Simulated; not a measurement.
# Yb3Pd3Bi3, r2SCAN: a self-consistent calculation at fixed positions

Program: an electronic-structure code (development build), plane waves with its own PAW datasets. The cell is a known structure type with other elements put in, then strained and with its atoms displaced. It was generated, and needn't be a real material.

## Input

Lengths are in Å, energies in eV and positions fractional. Keys for the starting density, mixing and convergence are left out.

```yaml
crystal:
  lattice:
    - [3.596296, 6.786344, 0.061246]
    - [-3.877194, 6.94852, -0.078583]
    - [0.07063, -0.005056, 3.822915]
  atoms:
    - { symbol: Yb, position: [0.588101, 0.412321, 0.498397] }
    - { symbol: Yb, position: [0.415566, 0.007726, 0.494716] }
    - { symbol: Yb, position: [0.999617, 0.586158, 0.5159] }
    - { symbol: Pd, position: [0.996117, 0.998289, 0.511983] }
    - { symbol: Pd, position: [0.342723, 0.334434, 0.005388] }
    - { symbol: Pd, position: [0.676142, 0.662883, 0.991595] }
    - { symbol: Bi, position: [0.245956, 0.753877, 0.993285] }
    - { symbol: Bi, position: [0.748444, 0.992953, 0.987029] }
    - { symbol: Bi, position: [0.009672, 0.250115, 0.99129] }
kpoints:
  mp_grid: { grid: [3, 3, 5], shift: [0.0, 0.5, 0.0] }
magnetization:
  spin_polarized: false
scf:
  occupations: { method: fermi_dirac }
  lower_state_search: standard
hamiltonian:
  pseudopotentials: { kind: paw }
  xc: r2scan
basis:
  ecutwfc: 500
```

## Result

- Free energy: -99614.2681 eV per cell, -11068.2520 eV per atom (its zero depends on the PAW datasets)
- Energy extrapolated to zero smearing: -99614.0728 eV per cell
- Valence electrons: 171
- k-points at the start of the run: 23
- Spin: not polarised

Electrons near each atom are the smooth valence density's integral over a sphere (radii in Å: Yb 1.40, Pd 1.40, Bi 1.40). The spheres may overlap, only waves up to 11 Å⁻¹ are summed, and the values aren't ionic charges.

| Atom | Electrons |
|---|---|
| Yb 1 | 22.07 |
| Yb 2 | 22.08 |
| Yb 3 | 22.10 |
| Pd 4 | 17.64 |
| Pd 5 | 17.41 |
| Pd 6 | 17.38 |
| Bi 7 | 13.07 |
| Bi 8 | 13.10 |
| Bi 9 | 13.06 |

Long-wave Fourier components of the smooth valence density, as the integral over the cell of the density times exp(-iG·r), in electrons:

| h k l | d, Å | Re | Im |
|---|---|---|---|
| 1 1 0 | 6.863 | -4.40 | 2.44 |
| 0 1 0 | 6.677 | -2.74 | -0.65 |
| 1 0 0 | 6.445 | -2.48 | 1.08 |
| 1 2 0 | 3.976 | 6.61 | -14.1 |
| 2 1 0 | 3.830 | 8.23 | 12.5 |
| 0 0 1 | 3.821 | -12.3 | 4.12 |
| 1 -1 0 | 3.732 | 8.93 | -18.7 |
| 2 2 0 | 3.431 | 26.5 | 1.29 |
| 0 1 -1 | 3.366 | -2.41 | 1.57 |
| 1 1 -1 | 3.340 | -3.76 | -0.53 |
| 0 2 0 | 3.338 | 25.2 | -0.27 |
| 1 1 1 | 3.336 | -4.71 | -0.67 |
| 1 0 1 | 3.333 | -5.30 | 3.24 |
| 0 1 1 | 3.269 | -6.15 | 0.77 |

This state isn't known to be the ground state.
